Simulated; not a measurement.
# O4LuVBi2, r2SCAN with spin-orbit coupling: a self-consistent calculation at fixed positions

Program: an electronic-structure code (development build), plane waves with its own PAW datasets. The cell is a known structure type with other elements put in, at an estimated volume. It was generated, and needn't be a real material.

## Input

Lengths are in Å, energies in eV and positions fractional. Keys for the starting density, mixing and convergence are left out.

```yaml
crystal:
  lattice:
    - [3.709273, 0.0, 0.0]
    - [0.0, 3.709273, 0.0]
    - [0.0, 0.0, 8.52156]
  atoms:
    - { symbol: O, position: [0.5, 0.0, 0.839] }
    - { symbol: O, position: [0.0, 0.5, 0.839] }
    - { symbol: O, position: [0.5, 0.0, 0.161] }
    - { symbol: O, position: [0.0, 0.5, 0.161] }
    - { symbol: Lu, position: [0.0, 0.0, 0.0] }
    - { symbol: V, position: [0.0, 0.0, 0.5] }
    - { symbol: Bi, position: [0.5, 0.5, 0.7151] }
    - { symbol: Bi, position: [0.5, 0.5, 0.2849] }
kpoints:
  mp_grid: { grid: [5, 5, 2], shift: [0.0, 0.0, 0.5] }
magnetization:
  noncollinear: true
  spin_orbit: true
scf:
  occupations: { method: fermi_dirac }
hamiltonian:
  pseudopotentials: { kind: paw_fr }
  xc: r2scan
basis:
  ecutwfc: 500
```

## Result

- Free energy: -44661.8218 eV per cell, -5582.7277 eV per atom (its zero depends on the PAW datasets)
- Energy extrapolated to zero smearing: -44661.7022 eV per cell
- Valence electrons: 92
- k-points at the start of the run: 6
- Spin: spinor wavefunctions, with every site's spin moment under 0.01 μB

Electrons near each atom are the smooth valence density's integral over a sphere (radii in Å: O 0.95, Lu 1.40, V 1.40, Bi 1.40). The spheres may overlap, only waves up to 11 Å⁻¹ are summed, and the values aren't ionic charges.

| Atom | Electrons |
|---|---|
| O 1 | 5.82 |
| O 2 | 5.82 |
| O 3 | 5.82 |
| O 4 | 5.82 |
| Lu 5 | 23.06 |
| V 6 | 11.70 |
| Bi 7 | 13.05 |
| Bi 8 | 13.05 |

Long-wave Fourier components of the smooth valence density, as its integral over the cell times exp(-iG·r), in electrons:

| h k l | d, Å | Re | Im |
|---|---|---|---|
| 0 0 1 | 8.522 | 17.8 | 0.00 |
| 0 0 2 | 4.261 | 2.38 | 0.00 |
| 0 1 0 | 3.709 | 9.54 | 0.00 |
| 1 0 0 | 3.709 | 9.54 | 0.00 |
| 0 1 1 | 3.401 | 13.5 | 0.00 |
| 0 1 -1 | 3.401 | 13.5 | 0.00 |
| 1 0 1 | 3.401 | 13.5 | 0.00 |
| 1 0 -1 | 3.401 | 13.5 | 0.00 |
| 0 0 3 | 2.841 | 0.31 | 0.00 |
| 0 1 2 | 2.798 | 37.6 | 0.00 |
| 0 1 -2 | 2.798 | 37.6 | 0.00 |
| 1 0 2 | 2.798 | 37.6 | 0.00 |
| 1 0 -2 | 2.798 | 37.6 | 0.00 |
| 1 1 0 | 2.623 | 20.0 | 0.00 |

A later search on this cell and these settings reached a lower state, so the state above isn't the ground state.
